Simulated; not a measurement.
# Ho5ErZn2B4, PBE: a self-consistent calculation at fixed positions

Program: an electronic-structure code (development build), plane waves with its own PAW datasets. The cell is a crystal's, with a point defect. It was generated, and needn't be a real material.

## Input

Lengths are in Å, energies in eV and positions fractional. Keys for the starting density, mixing and convergence are left out.

```yaml
crystal:
  lattice:
    - [-0.007011, 3.570857, -0.002085]
    - [5.894493, -1.796956, 0.001526]
    - [2.010683, 0.002032, -10.237744]
  atoms:
    - { symbol: Ho, position: [0.222544, 0.444147, 0.742809] }
    - { symbol: Ho, position: [0.787843, 0.56782, 0.25247] }
    - { symbol: Ho, position: [0.503916, 0.993012, 0.70978] }
    - { symbol: Ho, position: [0.509788, 0.013789, 0.290691] }
    - { symbol: Er, position: [0.631197, 0.28773, 0.991626] }
    - { symbol: Ho, position: [0.349697, 0.722594, 0.000687] }
    - { symbol: Zn, position: [0.13721, 0.275106, 0.476402] }
    - { symbol: Zn, position: [0.86205, 0.719251, 0.523201] }
    - { symbol: B, position: [0.143814, 0.312576, 0.186517] }
    - { symbol: B, position: [0.847507, 0.690493, 0.81649] }
    - { symbol: B, position: [0.018291, 0.029372, 0.894067] }
    - { symbol: B, position: [0.983178, 0.963182, 0.114017] }
kpoints:
  mp_grid: { grid: [5, 3, 2], shift: [0.0, 0.0, 0.0] }
magnetization:
  spin_polarized: false
scf:
  occupations: { method: fermi_dirac }
  lower_state_search: "off"
hamiltonian:
  pseudopotentials: { kind: paw }
  xc: pbe
basis:
  ecutwfc: 420
```

## Result

- Free energy: -75932.4963 eV per cell, -6327.7080 eV per atom (its zero depends on the PAW datasets)
- Energy extrapolated to zero smearing: -75930.8217 eV per cell
- Valence electrons: 163
- k-points at the start of the run: 16
- Spin: not polarised

Electrons near each atom are the smooth valence density's integral over a sphere (radii in Å: Ho 1.40, Er 1.40, Zn 1.40, B 1.15). The spheres may overlap, only waves up to 11 Å⁻¹ are summed, and the values aren't ionic charges.

| Atom | Electrons |
|---|---|
| Ho 1 | 19.21 |
| Ho 2 | 19.22 |
| Ho 3 | 19.11 |
| Ho 4 | 19.12 |
| Er 5 | 20.23 |
| Ho 6 | 19.22 |
| Zn 7 | 11.09 |
| Zn 8 | 11.09 |
| B 9 | 2.66 |
| B 10 | 2.69 |
| B 11 | 2.63 |
| B 12 | 2.63 |

Long-wave Fourier components of the smooth valence density, as its integral over the cell times exp(-iG·r), in electrons:

| h k l | d, Å | Re | Im |
|---|---|---|---|
| 0 0 1 | 10.238 | 13.5 | 0.85 |
| 0 1 0 | 5.781 | -5.76 | -0.16 |
| 0 1 1 | 5.508 | -3.15 | -0.91 |
| 0 0 2 | 5.119 | -12.2 | 0.92 |
| 0 1 -1 | 4.664 | -14.1 | 0.51 |
| 0 1 2 | 4.261 | -0.73 | -0.57 |
| 0 1 -2 | 3.511 | -11.9 | -1.82 |
| 1 -1 0 | 3.416 | -26.5 | -2.09 |
| 0 0 3 | 3.413 | 31.7 | 2.51 |
| 1 0 0 | 3.408 | -25.7 | 0.75 |
| 1 -1 -1 | 3.296 | 4.99 | -2.41 |
| 1 0 1 | 3.291 | 3.89 | -1.93 |
| 0 1 3 | 3.223 | 1.17 | -1.86 |
| 1 -1 1 | 3.187 | -43.5 | -3.44 |

This state isn't known to be the ground state.
